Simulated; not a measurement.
# TbO2, PBE +U: a self-consistent calculation at fixed positions

Program: an electronic-structure code (development build), plane waves with its own PAW datasets. The cell is a known structure type with other elements put in, at an estimated volume. It was generated, and needn't be a real material.

## Input

Lengths are in Å, energies in eV and positions fractional. Keys for the starting density, mixing and convergence are left out.

```yaml
crystal:
  lattice:
    - [0.0, 2.53827982, 2.53827982]
    - [2.53827982, 0.0, 2.53827982]
    - [2.53827982, 2.53827982, 0.0]
  symmetry: { detect: false, time_reversal: true }
  atoms:
    - { symbol: Tb, position: [0.0, 0.0, 0.0], spin: 7.0 }
    - { symbol: O, position: [0.25, 0.25, 0.25] }
    - { symbol: O, position: [0.75, 0.75, 0.75] }
kpoints:
  mp_grid: { grid: [6, 6, 6], shift: [0.0, 0.0, 0.0] }
magnetization:
  spin_polarized: true
scf:
  occupations: { method: fermi_dirac, width: 0.0155 }
  lower_state_search: "off"
hamiltonian:
  pseudopotentials: { kind: paw }
  xc: pbe
  hubbard:
    projectors: all-electron-ortho-atomic
    sites: [{ l: f, u_eff: 7.05, site: 0 }]
basis:
  ecutwfc: 420
```

## Result

- Free energy: -11080.3138 eV per cell, -3693.4379 eV per atom (its zero depends on the PAW datasets)
- Energy extrapolated to zero smearing: -11080.3138 eV per cell
- Valence electrons: 31
- k-points at the start of the run: 112
- Spin: collinear
- Total spin moment of the cell: about 7.0 μB

Electrons near each atom are the smooth valence density's integral over a sphere (radii in Å: Tb 1.40, O 0.95). The spheres may overlap, only waves up to 11 Å⁻¹ are summed, and the values aren't ionic charges. The spin moments are the program's own, from other spheres that don't overlap.

| Atom | Electrons | Spin moment, μB |
|---|---|---|
| Tb 1 | 17.11 | 6.52 |
| O 2 | 5.82 | 0.17 |
| O 3 | 5.82 | 0.17 |

Eigenvalues of the Hubbard occupation matrices (spin up; spin down):

- Tb 1 4f: 1.00 1.00 1.00 1.00 1.00 1.00 1.00; 0.02 0.02 0.02 0.05 0.05 0.05 0.29

Long-wave Fourier components of the smooth valence density, as its integral over the cell times exp(-iG·r), in electrons:

| h k l | d, Å | Re | Im |
|---|---|---|---|
| 0 0 1 | 2.931 | 11.2 | 0.00 |
| 0 1 0 | 2.931 | 11.2 | 0.00 |
| 1 0 0 | 2.931 | 11.2 | 0.00 |
| 1 1 1 | 2.931 | 11.2 | 0.00 |
| 0 1 1 | 2.538 | 1.72 | 0.00 |
| 1 0 1 | 2.538 | 1.72 | 0.00 |
| 1 1 0 | 2.538 | 1.72 | 0.00 |
| 1 2 1 | 1.795 | 11.5 | 0.00 |
| 2 1 1 | 1.795 | 11.5 | 0.00 |
| 0 1 -1 | 1.795 | 11.5 | 0.00 |
| 1 0 -1 | 1.795 | 11.5 | 0.00 |
| 1 1 2 | 1.795 | 11.5 | 0.00 |
| 1 -1 0 | 1.795 | 11.5 | 0.00 |
| 0 1 2 | 1.531 | 4.62 | 0.00 |

This state isn't known to be the ground state. An open f shell has many self-consistent states, and a run often ends in a higher one.
